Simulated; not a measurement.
# Cr2O2S4Nd2, PBE: a self-consistent calculation at fixed positions

Program: an electronic-structure code (development build), plane waves with its own PAW datasets. The cell matches entry 1530999 of the Crystallography Open Database, at 1.013 times its volume per atom.

## Input

Lengths are in Å, energies in eV and positions fractional. Keys for the starting density, mixing and convergence are left out.

```yaml
crystal:
  lattice:
    - [0.0, 0.0, 3.685917]
    - [0.027659, -7.924169, 0.0]
    - [5.739786, 0.0, 1.842959]
  atoms:
    - { symbol: Cr, position: [0.5, 0.5, 0.0] }
    - { symbol: Cr, position: [0.0, 0.0, 0.0] }
    - { symbol: O, position: [0.834, 0.939, 0.332] }
    - { symbol: O, position: [0.166, 0.061, 0.668] }
    - { symbol: S, position: [0.5444, 0.8014, 0.9112] }
    - { symbol: S, position: [0.4556, 0.1986, 0.0888] }
    - { symbol: Nd, position: [0.26579, 0.79306, 0.46842] }
    - { symbol: Nd, position: [0.73421, 0.20694, 0.53158] }
    - { symbol: S, position: [0.8634, 0.5303, 0.2732] }
    - { symbol: S, position: [0.1366, 0.4697, 0.7268] }
kpoints:
  mp_grid: { grid: [5, 3, 3], shift: [0.5, 0.5, 0.5] }
magnetization:
  spin_polarized: false
scf:
  occupations: { method: fermi_dirac }
  lower_state_search: "off"
hamiltonian:
  pseudopotentials: { kind: paw }
  xc: pbe
basis:
  ecutwfc: 420
```

## Result

- Free energy: -26169.1407 eV per cell, -2616.9141 eV per atom (its zero depends on the PAW datasets)
- Energy extrapolated to zero smearing: -26168.4186 eV per cell
- Valence electrons: 92
- k-points at the start of the run: 23
- Spin: not polarised

Electrons near each atom are the smooth valence density's integral over a sphere (radii in Å: Cr 1.40, O 0.95, S 1.32, Nd 1.40). The spheres may overlap, only waves up to 11 Å⁻¹ are summed, and the values aren't ionic charges.

| Atom | Electrons |
|---|---|
| Cr 1 | 13.38 |
| Cr 2 | 13.61 |
| O 3 | 5.70 |
| O 4 | 5.70 |
| S 5 | 5.37 |
| S 6 | 5.37 |
| Nd 7 | 11.54 |
| Nd 8 | 11.54 |
| S 9 | 5.37 |
| S 10 | 5.37 |

Long-wave Fourier components of the smooth valence density, as its integral over the cell times exp(-iG·r), in electrons:

| h k l | d, Å | Re | Im |
|---|---|---|---|
| 0 1 0 | 7.924 | 10.1 | 0.00 |
| 0 0 1 | 5.740 | 4.40 | 0.00 |
| 0 1 1 | 4.656 | -1.97 | 0.00 |
| 0 1 -1 | 4.641 | -11.0 | 0.00 |
| 0 2 0 | 3.962 | 15.2 | 0.00 |
| 1 0 0 | 3.509 | 1.37 | 0.00 |
| 1 0 1 | 3.509 | 1.37 | 0.00 |
| 0 2 1 | 3.266 | 26.5 | 0.00 |
| 0 2 -1 | 3.255 | 20.5 | 0.00 |
| 1 -1 0 | 3.210 | 9.69 | 0.00 |
| 1 1 1 | 3.210 | 9.69 | 0.00 |
| 1 -1 1 | 3.208 | 26.0 | 0.00 |
| 1 1 0 | 3.208 | 26.0 | 0.00 |
| 0 0 2 | 2.870 | 22.6 | 0.00 |

This state isn't known to be the ground state.
